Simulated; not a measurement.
# B8Br4N4, a composed functional: a self-consistent calculation at fixed positions

Program: an electronic-structure code (development build), plane waves with its own PAW datasets. The cell is a known structure type with other elements put in, at an estimated volume. It was generated, and needn't be a real material.

## Input

Lengths are in Å, energies in eV and positions fractional. Keys for the starting density, mixing and convergence are left out.

```yaml
crystal:
  lattice:
    - [5.824699, 0.0, 0.0]
    - [0.0, 7.017733, 0.0]
    - [0.0, 0.0, 5.637724]
  atoms:
    - { symbol: B, position: [0.37743, 0.32463, 0.67579] }
    - { symbol: B, position: [0.62257, 0.67537, 0.17579] }
    - { symbol: B, position: [0.12257, 0.82463, 0.17579] }
    - { symbol: B, position: [0.87743, 0.17537, 0.67579] }
    - { symbol: B, position: [0.02889, 0.44746, 0.32418] }
    - { symbol: B, position: [0.97111, 0.55254, 0.82418] }
    - { symbol: B, position: [0.47111, 0.94746, 0.82418] }
    - { symbol: B, position: [0.52889, 0.05254, 0.32418] }
    - { symbol: Br, position: [0.5814, 0.6222, 0.6244] }
    - { symbol: Br, position: [0.4186, 0.3778, 0.1244] }
    - { symbol: Br, position: [0.9186, 0.1222, 0.1244] }
    - { symbol: Br, position: [0.0814, 0.8778, 0.6244] }
    - { symbol: "N", position: [0.0762, 0.3734, 0.6245] }
    - { symbol: "N", position: [0.9238, 0.6266, 0.1245] }
    - { symbol: "N", position: [0.4238, 0.8734, 0.1245] }
    - { symbol: "N", position: [0.5762, 0.1266, 0.6245] }
kpoints:
  mp_grid: { grid: [3, 3, 3], shift: [0.0, 0.5, 0.5] }
magnetization:
  spin_polarized: false
scf:
  occupations: { method: fermi_dirac, width: 0.0724 }
  lower_state_search: "off"
hamiltonian:
  pseudopotentials: { kind: paw }
  xc: { exchange: r2scan, correlation: pbe }
basis:
  ecutwfc: 500
```

## Result

- Free energy: -13937.8251 eV per cell, -871.1141 eV per atom (its zero depends on the PAW datasets)
- Energy extrapolated to zero smearing: -13937.7455 eV per cell
- Valence electrons: 72
- k-points at the start of the run: 8
- Spin: not polarised

Electrons near each atom are the smooth valence density's integral over a sphere (radii in Å: B 1.15, Br 1.40, N 1.02). The spheres may overlap, only waves up to 11 Å⁻¹ are summed, and the values aren't ionic charges.

| Atom | Electrons |
|---|---|
| B 1 | 2.37 |
| B 2 | 2.37 |
| B 3 | 2.37 |
| B 4 | 2.37 |
| B 5 | 2.38 |
| B 6 | 2.38 |
| B 7 | 2.38 |
| B 8 | 2.38 |
| Br 9 | 6.04 |
| Br 10 | 6.04 |
| Br 11 | 6.04 |
| Br 12 | 6.04 |
| N 13 | 4.80 |
| N 14 | 4.80 |
| N 15 | 4.80 |
| N 16 | 4.80 |

Long-wave Fourier components of the smooth valence density, as its integral over the cell times exp(-iG·r), in electrons:

| h k l | d, Å | Re | Im |
|---|---|---|---|
| 1 1 0 | 4.482 | -3.22 | 0.00 |
| 1 -1 0 | 4.482 | -3.22 | 0.00 |
| 0 1 1 | 4.395 | 3.09 | 3.46 |
| 0 1 -1 | 4.395 | -3.09 | 3.46 |
| 0 2 0 | 3.509 | 1.34 | 0.00 |
| 1 1 1 | 3.508 | -0.67 | -1.11 |
| 1 1 -1 | 3.508 | 0.67 | -1.11 |
| 1 -1 1 | 3.508 | -0.67 | -1.11 |
| 1 -1 -1 | 3.508 | 0.67 | -1.11 |
| 1 2 0 | 3.006 | 14.8 | 0.00 |
| 1 -2 0 | 3.006 | -14.8 | 0.00 |
| 2 0 0 | 2.912 | 17.6 | 0.00 |
| 0 0 2 | 2.819 | -5.14 | -22.6 |
| 2 1 0 | 2.690 | 1.11 | 0.00 |

This state isn't known to be the ground state.
